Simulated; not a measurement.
# Re2W2O8, PBE: a self-consistent calculation at fixed positions

Program: an electronic-structure code (development build), plane waves with its own PAW datasets. The cell is a known structure type with other elements put in, then strained and with its atoms displaced. It was generated, and needn't be a real material.

## Input

Lengths are in Å, energies in eV and positions fractional. Keys for the starting density, mixing and convergence are left out.

```yaml
crystal:
  lattice:
    - [4.488969, 2.81678, 0.049314]
    - [4.547484, -2.909799, 0.057186]
    - [0.127515, 0.004399, -4.653275]
  atoms:
    - { symbol: Re, position: [0.268843, 0.241942, 0.527389] }
    - { symbol: Re, position: [0.747023, 0.759045, 0.472927] }
    - { symbol: W, position: [0.788012, 0.237251, 0.997555] }
    - { symbol: W, position: [0.203546, 0.781134, 0.012118] }
    - { symbol: O, position: [0.392806, 0.906195, 0.711468] }
    - { symbol: O, position: [0.082135, 0.60679, 0.315175] }
    - { symbol: O, position: [0.599663, 0.098757, 0.285787] }
    - { symbol: O, position: [0.905, 0.391616, 0.711622] }
    - { symbol: O, position: [0.107033, 0.116207, 0.19371] }
    - { symbol: O, position: [0.887458, 0.892238, 0.787809] }
    - { symbol: O, position: [0.425714, 0.40979, 0.793525] }
    - { symbol: O, position: [0.609407, 0.611228, 0.188095] }
kpoints:
  mp_grid: { grid: [4, 4, 4], shift: [0.0, 0.0, 0.0] }
magnetization:
  spin_polarized: false
scf:
  occupations: { method: fermi_dirac }
  lower_state_search: "off"
hamiltonian:
  pseudopotentials: { kind: paw }
  xc: pbe
basis:
  ecutwfc: 420
```

## Result

- Free energy: -47040.3152 eV per cell, -3920.0263 eV per atom (its zero depends on the PAW datasets)
- Energy extrapolated to zero smearing: -47040.2265 eV per cell
- Valence electrons: 106
- k-points at the start of the run: 36
- Spin: not polarised

Electrons near each atom are the smooth valence density's integral over a sphere (radii in Å: Re 1.40, W 1.40, O 0.95). The spheres may overlap, only waves up to 11 Å⁻¹ are summed, and the values aren't ionic charges.

| Atom | Electrons |
|---|---|
| Re 1 | 14.77 |
| Re 2 | 15.18 |
| W 3 | 14.04 |
| W 4 | 13.65 |
| O 5 | 5.92 |
| O 6 | 6.03 |
| O 7 | 5.96 |
| O 8 | 5.97 |
| O 9 | 6.04 |
| O 10 | 5.97 |
| O 11 | 5.86 |
| O 12 | 5.88 |

Long-wave Fourier components of the smooth valence density, as its integral over the cell times exp(-iG·r), in electrons:

| h k l | d, Å | Re | Im |
|---|---|---|---|
| 0 1 0 | 4.882 | 4.21 | -0.01 |
| 1 0 0 | 4.792 | 3.77 | 1.53 |
| 0 0 1 | 4.654 | -0.93 | 0.09 |
| 1 1 0 | 4.517 | -3.29 | -0.31 |
| 0 1 1 | 3.380 | 5.15 | -0.98 |
| 0 1 -1 | 3.358 | -2.08 | -0.06 |
| 1 0 1 | 3.356 | 6.66 | -0.06 |
| 1 0 -1 | 3.322 | 2.03 | 1.51 |
| 1 1 1 | 3.267 | 36.2 | -1.65 |
| 1 1 -1 | 3.217 | 35.8 | -4.64 |
| 1 -1 0 | 2.863 | 2.94 | -2.44 |
| 1 2 0 | 2.688 | -2.74 | -0.47 |
| 2 1 0 | 2.643 | 2.88 | -0.61 |
| 1 -1 1 | 2.441 | -13.8 | 0.30 |

This state isn't known to be the ground state.
